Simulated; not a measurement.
# Sn2S2Ni3, PBE +U: a self-consistent calculation at fixed positions

Program: an electronic-structure code (development build), plane waves with its own PAW datasets. The cell is strained, with displaced atoms. It was generated, and needn't be a real material.

## Input

Lengths are in Å, energies in eV and positions fractional. Keys for the starting density, mixing and convergence are left out.

```yaml
crystal:
  lattice:
    - [5.576678, -0.053646, 0.019305]
    - [2.684054, 4.816282, 0.039157]
    - [2.731349, 1.593614, 4.587714]
  symmetry: { detect: false, time_reversal: true }
  atoms:
    - { symbol: Sn, position: [0.491277, 0.512379, 0.476253] }
    - { symbol: S, position: [0.237643, 0.239797, 0.194877] }
    - { symbol: S, position: [0.78427, 0.784221, 0.771436] }
    - { symbol: Sn, position: [0.01997, 0.986237, 0.995458] }
    - { symbol: Ni, position: [0.024272, 0.504262, 0.480583], spin: 2.0 }
    - { symbol: Ni, position: [0.438295, 0.028548, 0.51919], spin: -2.0 }
    - { symbol: Ni, position: [0.512242, 0.471004, 0.029544], spin: -2.0 }
kpoints:
  mp_grid: { grid: [4, 4, 4], shift: [0.5, 0.5, 0.5] }
magnetization:
  spin_polarized: true
scf:
  occupations: { method: fermi_dirac }
  lower_state_search: "off"
hamiltonian:
  pseudopotentials: { kind: paw }
  xc: pbe
  hubbard:
    projectors: all-electron-ortho-atomic
    sites:
      - { l: d, u_eff: 6.43, site: 4 }
      - { l: d, u_eff: 6.43, site: 5 }
      - { l: d, u_eff: 6.43, site: 6 }
total_charge: -1
basis:
  ecutwfc: 420
```

## Result

- Free energy: -31353.8707 eV per cell, -4479.1244 eV per atom (its zero depends on the PAW datasets)
- Energy extrapolated to zero smearing: -31353.8312 eV per cell
- Valence electrons: 95
- k-points at the start of the run: 32
- Spin: collinear
- Total spin moment of the cell: about 0.0 μB

Electrons near each atom are the smooth valence density's integral over a sphere (radii in Å: Sn 1.40, S 1.32, Ni 1.38). The spheres may overlap, only waves up to 11 Å⁻¹ are summed, and the values aren't ionic charges. The spin moments are the program's own, from other spheres that don't overlap.

| Atom | Electrons | Spin moment, μB |
|---|---|---|
| Sn 1 | 12.25 | 0.00 |
| S 2 | 5.76 | 0.00 |
| S 3 | 5.41 | 0.00 |
| Sn 4 | 12.23 | 0.00 |
| Ni 5 | 17.99 | 0.55 |
| Ni 6 | 18.02 | -0.52 |
| Ni 7 | 18.23 | 0.01 |

Long-wave Fourier components of the smooth valence density, as its integral over the cell times exp(-iG·r), in electrons:

| h k l | d, Å | Re | Im |
|---|---|---|---|
| 1 0 0 | 4.619 | -13.7 | -9.22 |
| 0 0 1 | 4.568 | -13.7 | -4.03 |
| 0 1 0 | 4.555 | -14.7 | -3.62 |
| 1 1 1 | 4.506 | 43.2 | -2.08 |
| 1 0 1 | 3.975 | -2.63 | 9.28 |
| 0 1 1 | 3.968 | -1.88 | 7.66 |
| 1 1 0 | 3.909 | -2.01 | 1.58 |
| 1 -1 0 | 2.832 | 8.34 | -9.49 |
| 1 0 -1 | 2.814 | 5.27 | 5.94 |
| 2 1 1 | 2.787 | 6.60 | -6.84 |
| 0 1 -1 | 2.787 | 6.90 | -8.09 |
| 1 1 2 | 2.786 | 4.52 | -1.49 |
| 1 2 1 | 2.756 | 5.34 | -0.89 |
| 1 -1 -1 | 2.415 | 33.7 | 2.31 |

This state isn't known to be the ground state.
